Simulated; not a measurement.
# Cr6B2, r2SCAN with spin-orbit coupling: a self-consistent calculation at fixed positions

Program: an electronic-structure code (development build), plane waves with its own PAW datasets. The cell is a known structure type with other elements put in, at an estimated volume. It was generated, and needn't be a real material.

## Input

Lengths are in Å, energies in eV and positions fractional. Keys for the starting density, mixing and convergence are left out.

```yaml
crystal:
  lattice:
    - [4.397134, 0.0, 0.0]
    - [0.0, 4.397134, 0.0]
    - [0.0, 0.0, 4.397134]
  atoms:
    - { symbol: Cr, position: [0.25, 0.0, 0.5] }
    - { symbol: Cr, position: [0.5, 0.75, 0.0] }
    - { symbol: Cr, position: [0.75, 0.0, 0.5] }
    - { symbol: Cr, position: [0.5, 0.25, 0.0] }
    - { symbol: Cr, position: [0.0, 0.5, 0.75] }
    - { symbol: Cr, position: [0.0, 0.5, 0.25] }
    - { symbol: B, position: [0.0, 0.0, 0.0] }
    - { symbol: B, position: [0.5, 0.5, 0.5] }
kpoints:
  mp_grid: { grid: [4, 4, 4], shift: [0.0, 0.0, 0.0] }
magnetization:
  noncollinear: true
  spin_orbit: true
scf:
  occupations: { method: fermi_dirac }
hamiltonian:
  pseudopotentials: { kind: paw_fr }
  xc: r2scan
basis:
  ecutwfc: 500
```

## Result

- Free energy: -20602.4679 eV per cell, -2575.3085 eV per atom (its zero depends on the PAW datasets)
- Energy extrapolated to zero smearing: -20602.4069 eV per cell
- Valence electrons: 90
- k-points at the start of the run: 10
- Spin: spinor wavefunctions, with every site's spin moment under 0.01 μB

Electrons near each atom are the smooth valence density's integral over a sphere (radii in Å: Cr 1.40, B 1.15). The spheres may overlap, only waves up to 11 Å⁻¹ are summed, and the values aren't ionic charges.

| Atom | Electrons |
|---|---|
| Cr 1 | 14.05 |
| Cr 2 | 14.05 |
| Cr 3 | 14.05 |
| Cr 4 | 14.05 |
| Cr 5 | 14.05 |
| Cr 6 | 14.05 |
| B 7 | 2.72 |
| B 8 | 2.72 |

Long-wave Fourier components of the smooth valence density, as its integral over the cell times exp(-iG·r), in electrons:

| h k l | d, Å | Re | Im |
|---|---|---|---|
| 0 1 1 | 3.109 | -16.4 | 0.00 |
| 0 1 -1 | 3.109 | -16.4 | 0.00 |
| 1 0 1 | 3.109 | -16.4 | 0.00 |
| 1 0 -1 | 3.109 | -16.4 | 0.00 |
| 1 1 0 | 3.109 | -16.4 | 0.00 |
| 1 -1 0 | 3.109 | -16.4 | 0.00 |
| 0 0 2 | 2.199 | 15.8 | 0.00 |
| 0 2 0 | 2.199 | 15.8 | 0.00 |
| 2 0 0 | 2.199 | 15.8 | 0.00 |
| 0 1 2 | 1.966 | 25.6 | 0.00 |
| 0 1 -2 | 1.966 | 25.6 | 0.00 |
| 0 2 1 | 1.966 | -25.6 | 0.00 |
| 0 2 -1 | 1.966 | -25.6 | 0.00 |
| 1 0 2 | 1.966 | -25.6 | 0.00 |

This state isn't known to be the ground state.
